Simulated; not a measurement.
# Li8Pb4Hg4, a composed functional: a self-consistent calculation at fixed positions

Program: an electronic-structure code (development build), plane waves with its own PAW datasets. The cell is a known structure type with other elements put in, then strained and with its atoms displaced. It was generated, and needn't be a real material.

## Input

Lengths are in Å, energies in eV and positions fractional. Keys for the starting density, mixing and convergence are left out.

```yaml
crystal:
  lattice:
    - [6.386347, -0.169169, -0.063169]
    - [-0.169095, 6.54046, 0.093316]
    - [-0.083064, 0.122797, 8.928001]
  atoms:
    - { symbol: Li, position: [0.744709, 0.254722, 0.682034] }
    - { symbol: Li, position: [0.23527, 0.759349, 0.666979] }
    - { symbol: Li, position: [0.249131, 0.258757, 0.676794] }
    - { symbol: Li, position: [0.754387, 0.765877, 0.65269] }
    - { symbol: Li, position: [0.248495, 0.748655, 0.155926] }
    - { symbol: Li, position: [0.744194, 0.246845, 0.169148] }
    - { symbol: Li, position: [0.756477, 0.745168, 0.157078] }
    - { symbol: Li, position: [0.2328, 0.243996, 0.172601] }
    - { symbol: Pb, position: [0.969441, 0.994837, 0.524645] }
    - { symbol: Pb, position: [0.509419, 0.498972, 0.504269] }
    - { symbol: Pb, position: [0.477554, 0.486821, 0.988415] }
    - { symbol: Pb, position: [0.013369, 0.980776, 0.003697] }
    - { symbol: Hg, position: [0.006484, 0.50142, 0.253121] }
    - { symbol: Hg, position: [0.492635, 0.010491, 0.255211] }
    - { symbol: Hg, position: [0.482989, 0.993161, 0.76036] }
    - { symbol: Hg, position: [0.033558, 0.509621, 0.756606] }
kpoints:
  mp_grid: { grid: [3, 3, 2], shift: [0.0, 0.5, 0.5] }
magnetization:
  spin_polarized: false
scf:
  occupations: { method: gaussian, width: 0.0101 }
  lower_state_search: "off"
hamiltonian:
  pseudopotentials: { kind: paw }
  xc: { exchange: { rpbe: 0.37, rpw86: 0.63 }, correlation: lyp }
basis:
  ecutwfc: 420
```

## Result

- Free energy: -104865.7330 eV per cell, -6554.1083 eV per atom (its zero depends on the PAW datasets)
- Energy extrapolated to zero smearing: -104865.7328 eV per cell
- Valence electrons: 160
- k-points at the start of the run: 9
- Spin: not polarised

Electrons near each atom are the smooth valence density's integral over a sphere (radii in Å: Li 1.40, Pb 1.40, Hg 1.40). The spheres may overlap, only waves up to 11 Å⁻¹ are summed, and the values aren't ionic charges.

| Atom | Electrons |
|---|---|
| Li 1 | 2.93 |
| Li 2 | 3.40 |
| Li 3 | 3.06 |
| Li 4 | 3.11 |
| Li 5 | 3.11 |
| Li 6 | 3.01 |
| Li 7 | 2.88 |
| Li 8 | 3.04 |
| Pb 9 | 12.09 |
| Pb 10 | 12.02 |
| Pb 11 | 12.02 |
| Pb 12 | 12.06 |
| Hg 13 | 18.65 |
| Hg 14 | 18.64 |
| Hg 15 | 18.65 |
| Hg 16 | 18.67 |

Long-wave Fourier components of the smooth valence density, as its integral over the cell times exp(-iG·r), in electrons:

| h k l | d, Å | Re | Im |
|---|---|---|---|
| 0 0 1 | 8.924 | 1.49 | 3.14 |
| 0 1 0 | 6.532 | 0.18 | 1.59 |
| 1 0 0 | 6.379 | 0.16 | -6.88 |
| 0 1 1 | 5.341 | -2.43 | 0.61 |
| 1 0 -1 | 5.235 | -3.44 | -5.55 |
| 0 1 -1 | 5.204 | 2.78 | -0.36 |
| 1 0 1 | 5.146 | 3.91 | -5.52 |
| 1 -1 0 | 4.687 | -23.0 | -0.70 |
| 0 0 2 | 4.462 | -31.9 | -13.2 |
| 1 1 0 | 4.450 | -22.6 | 7.76 |
| 1 -1 -1 | 4.207 | 1.65 | -4.49 |
| 1 -1 1 | 4.095 | -3.83 | 0.03 |
| 1 1 1 | 3.992 | -2.11 | 3.60 |
| 1 1 -1 | 3.973 | 1.34 | -2.47 |

This state isn't known to be the ground state.
